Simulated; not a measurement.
# Au4, LDA: a self-consistent calculation at fixed positions

Program: an electronic-structure code (development build), plane waves with its own PAW datasets. The cell is strained, with displaced atoms. It was generated, and needn't be a real material.

## Input

Lengths are in Å, energies in eV and positions fractional. Keys for the starting density, mixing and convergence are left out.

```yaml
crystal:
  lattice:
    - [-4.178382, -0.0319, -0.002123]
    - [0.002123, -0.026541, 4.195868]
    - [-2.05623, 4.041686, 2.070332]
  atoms:
    - { symbol: Au, position: [0.93635, 0.026567, 0.077831] }
    - { symbol: Au, position: [0.398504, 0.409662, 0.021388] }
    - { symbol: Au, position: [0.324121, 0.791735, 0.403977] }
    - { symbol: Au, position: [0.665656, 0.221752, 0.50798] }
kpoints:
  mp_grid: { grid: [5, 5, 5], shift: [0.0, 0.0, 0.5] }
magnetization:
  spin_polarized: false
scf:
  occupations: { method: gaussian, width: 0.037 }
  lower_state_search: "off"
hamiltonian:
  pseudopotentials: { kind: paw }
  xc: lda
basis:
  ecutwfc: 420
```

## Result

- Free energy: -51456.5371 eV per cell, -12864.1343 eV per atom (its zero depends on the PAW datasets)
- Energy extrapolated to zero smearing: -51456.5361 eV per cell
- Valence electrons: 76
- k-points at the start of the run: 63
- Spin: not polarised

Electrons near each atom are the smooth valence density's integral over a sphere (radii in Å: Au 1.40). The spheres may overlap, only waves up to 11 Å⁻¹ are summed, and the values aren't ionic charges.

| Atom | Electrons |
|---|---|
| Au 1 | 18.35 |
| Au 2 | 18.15 |
| Au 3 | 18.23 |
| Au 4 | 17.99 |

Long-wave Fourier components of the smooth valence density, as its integral over the cell times exp(-iG·r), in electrons:

| h k l | d, Å | Re | Im |
|---|---|---|---|
| 0 0 1 | 4.070 | 0.74 | -16.2 |
| 0 1 0 | 3.749 | 7.97 | -9.97 |
| 1 0 0 | 3.741 | -11.5 | -3.24 |
| 0 1 1 | 3.710 | 1.25 | -13.4 |
| 1 0 1 | 3.694 | 6.08 | -6.40 |
| 1 -1 0 | 2.962 | -0.90 | 5.36 |
| 1 1 1 | 2.959 | -3.91 | 1.60 |
| 1 1 0 | 2.416 | 26.3 | 10.7 |
| 1 -1 -1 | 2.397 | 28.3 | 6.83 |
| 1 -1 1 | 2.393 | 35.5 | 6.42 |
| 1 1 2 | 2.371 | 27.5 | 10.5 |
| 0 1 -1 | 2.292 | -6.99 | -0.01 |
| 1 0 -1 | 2.292 | 11.7 | -2.43 |
| 0 1 2 | 2.265 | -10.9 | -13.9 |

This state isn't known to be the ground state.
